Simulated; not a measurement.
# P2K4Be, PBE: a self-consistent calculation at fixed positions

Program: an electronic-structure code (development build), plane waves with its own PAW datasets. The cell is a slab in vacuum. It was generated, and needn't be a real material.

## Input

Lengths are in Å, energies in eV and positions fractional. Keys for the starting density, mixing and convergence are left out.

```yaml
crystal:
  lattice:
    - [5.652756, 0.0, 0.0]
    - [-2.761009, 4.845086, 0.0]
    - [0.0, 0.0, 19.368687]
  atoms:
    - { symbol: P, position: [0.869564, 0.079201, 0.235851] }
    - { symbol: P, position: [0.917414, 0.096231, 0.029162] }
    - { symbol: K, position: [0.203962, 0.738089, 0.190662] }
    - { symbol: K, position: [0.580426, 0.456222, 0.07904] }
    - { symbol: K, position: [0.872088, 0.061353, 0.411369] }
    - { symbol: K, position: [0.5356, 0.421787, 0.298101] }
    - { symbol: Be, position: [0.888487, 0.086227, 0.133523] }
kpoints:
  mp_grid: { grid: [4, 4, 1], shift: [0.0, 0.5, 0.0] }
magnetization:
  spin_polarized: false
scf:
  occupations: { method: fermi_dirac }
  lower_state_search: "off"
hamiltonian:
  pseudopotentials: { kind: paw }
  xc: pbe
basis:
  ecutwfc: 420
```

## Result

- Free energy: -7755.4998 eV per cell, -1107.9285 eV per atom (its zero depends on the PAW datasets)
- Energy extrapolated to zero smearing: -7755.3967 eV per cell
- Valence electrons: 48
- k-points at the start of the run: 8
- Spin: not polarised

Electrons near each atom are the smooth valence density's integral over a sphere (radii in Å: P 1.39, K 1.40, Be 1.31). The spheres may overlap, only waves up to 11 Å⁻¹ are summed, and the values aren't ionic charges.

| Atom | Electrons |
|---|---|
| P 1 | 4.43 |
| P 2 | 4.23 |
| K 3 | 7.84 |
| K 4 | 7.83 |
| K 5 | 7.80 |
| K 6 | 7.83 |
| Be 7 | 2.16 |

Long-wave Fourier components of the smooth valence density, as its integral over the cell times exp(-iG·r), in electrons:

| h k l | d, Å | Re | Im |
|---|---|---|---|
| 0 0 1 | 19.369 | 7.59 | -32.7 |
| 0 0 2 | 9.684 | -5.26 | -4.64 |
| 0 0 3 | 6.456 | 1.80 | -5.95 |
| 1 0 0 | 4.911 | 0.66 | 8.43 |
| 1 -1 0 | 4.854 | 8.67 | 3.52 |
| 0 1 0 | 4.845 | 0.44 | -5.19 |
| 0 0 4 | 4.842 | 0.88 | -1.36 |
| 1 0 1 | 4.761 | 0.43 | -0.47 |
| 1 0 -1 | 4.761 | -5.69 | -2.68 |
| 1 -1 1 | 4.708 | 0.37 | -8.25 |
| 1 -1 -1 | 4.708 | -0.39 | -0.69 |
| 0 1 1 | 4.700 | -7.06 | 2.91 |
| 0 1 -1 | 4.700 | -4.05 | -0.06 |
| 1 0 2 | 4.380 | -1.90 | 7.81 |

This state isn't known to be the ground state.
